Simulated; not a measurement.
# Ag2Cr4B8, r2SCAN: a self-consistent calculation at fixed positions

Program: an electronic-structure code (development build), plane waves with its own PAW datasets. The cell is a known structure type with other elements put in, then strained and with its atoms displaced. It was generated, and needn't be a real material.

## Input

Lengths are in Å, energies in eV and positions fractional. Keys for the starting density, mixing and convergence are left out.

```yaml
crystal:
  lattice:
    - [0.008896, 4.333003, 4.270476]
    - [4.299391, -0.00825, 4.287622]
    - [4.24214, 4.292898, 0.049002]
  atoms:
    - { symbol: Ag, position: [0.146743, 0.120964, 0.074824] }
    - { symbol: Ag, position: [0.843428, 0.903302, 0.878142] }
    - { symbol: Cr, position: [0.489815, 0.488077, 0.483688] }
    - { symbol: Cr, position: [0.054057, 0.482515, 0.453574] }
    - { symbol: Cr, position: [0.499338, 0.540112, 0.978303] }
    - { symbol: Cr, position: [0.48988, 0.018308, 0.472108] }
    - { symbol: B, position: [0.258356, 0.235988, 0.274675] }
    - { symbol: B, position: [0.348579, 0.699672, 0.693285] }
    - { symbol: B, position: [0.246299, 0.306731, 0.718123] }
    - { symbol: B, position: [0.760373, 0.299534, 0.7176] }
    - { symbol: B, position: [0.747801, 0.249787, 0.236547] }
    - { symbol: B, position: [0.708372, 0.729427, 0.791724] }
    - { symbol: B, position: [0.263267, 0.766931, 0.257529] }
    - { symbol: B, position: [0.736918, 0.780907, 0.287343] }
kpoints:
  mp_grid: { grid: [4, 4, 4], shift: [0.0, 0.0, 0.5] }
magnetization:
  spin_polarized: false
scf:
  occupations: { method: fermi_dirac }
  lower_state_search: "off"
hamiltonian:
  pseudopotentials: { kind: paw }
  xc: r2scan
basis:
  ecutwfc: 500
```

## Result

- Free energy: -29969.8171 eV per cell, -2140.7012 eV per atom (its zero depends on the PAW datasets)
- Energy extrapolated to zero smearing: -29969.6988 eV per cell
- Valence electrons: 118
- k-points at the start of the run: 32
- Spin: not polarised

Electrons near each atom are the smooth valence density's integral over a sphere (radii in Å: Ag 1.40, Cr 1.40, B 1.15). The spheres may overlap, only waves up to 11 Å⁻¹ are summed, and the values aren't ionic charges.

| Atom | Electrons |
|---|---|
| Ag 1 | 19.03 |
| Ag 2 | 18.55 |
| Cr 3 | 14.51 |
| Cr 4 | 14.21 |
| Cr 5 | 14.40 |
| Cr 6 | 14.38 |
| B 7 | 3.20 |
| B 8 | 3.06 |
| B 9 | 3.60 |
| B 10 | 2.87 |
| B 11 | 2.89 |
| B 12 | 3.25 |
| B 13 | 3.29 |
| B 14 | 3.05 |

Long-wave Fourier components of the smooth valence density, as its integral over the cell times exp(-iG·r), in electrons:

| h k l | d, Å | Re | Im |
|---|---|---|---|
| 0 1 0 | 4.973 | -0.23 | -2.41 |
| 1 1 1 | 4.960 | 4.79 | -4.10 |
| 1 0 0 | 4.946 | -8.12 | -4.67 |
| 0 0 1 | 4.885 | 0.77 | -1.44 |
| 1 0 1 | 4.317 | -0.45 | 3.86 |
| 0 1 1 | 4.266 | 7.28 | 5.00 |
| 1 1 0 | 4.254 | -2.18 | 0.47 |
| 1 -1 0 | 3.052 | 25.6 | 9.27 |
| 2 1 1 | 3.042 | -25.8 | -2.79 |
| 1 2 1 | 3.036 | -24.2 | 4.18 |
| 0 1 -1 | 3.019 | 25.6 | 1.14 |
| 1 1 2 | 3.017 | -22.9 | -10.4 |
| 1 0 -1 | 2.989 | 25.7 | 4.33 |
| 2 0 1 | 2.607 | -33.3 | -3.58 |

This state isn't known to be the ground state.
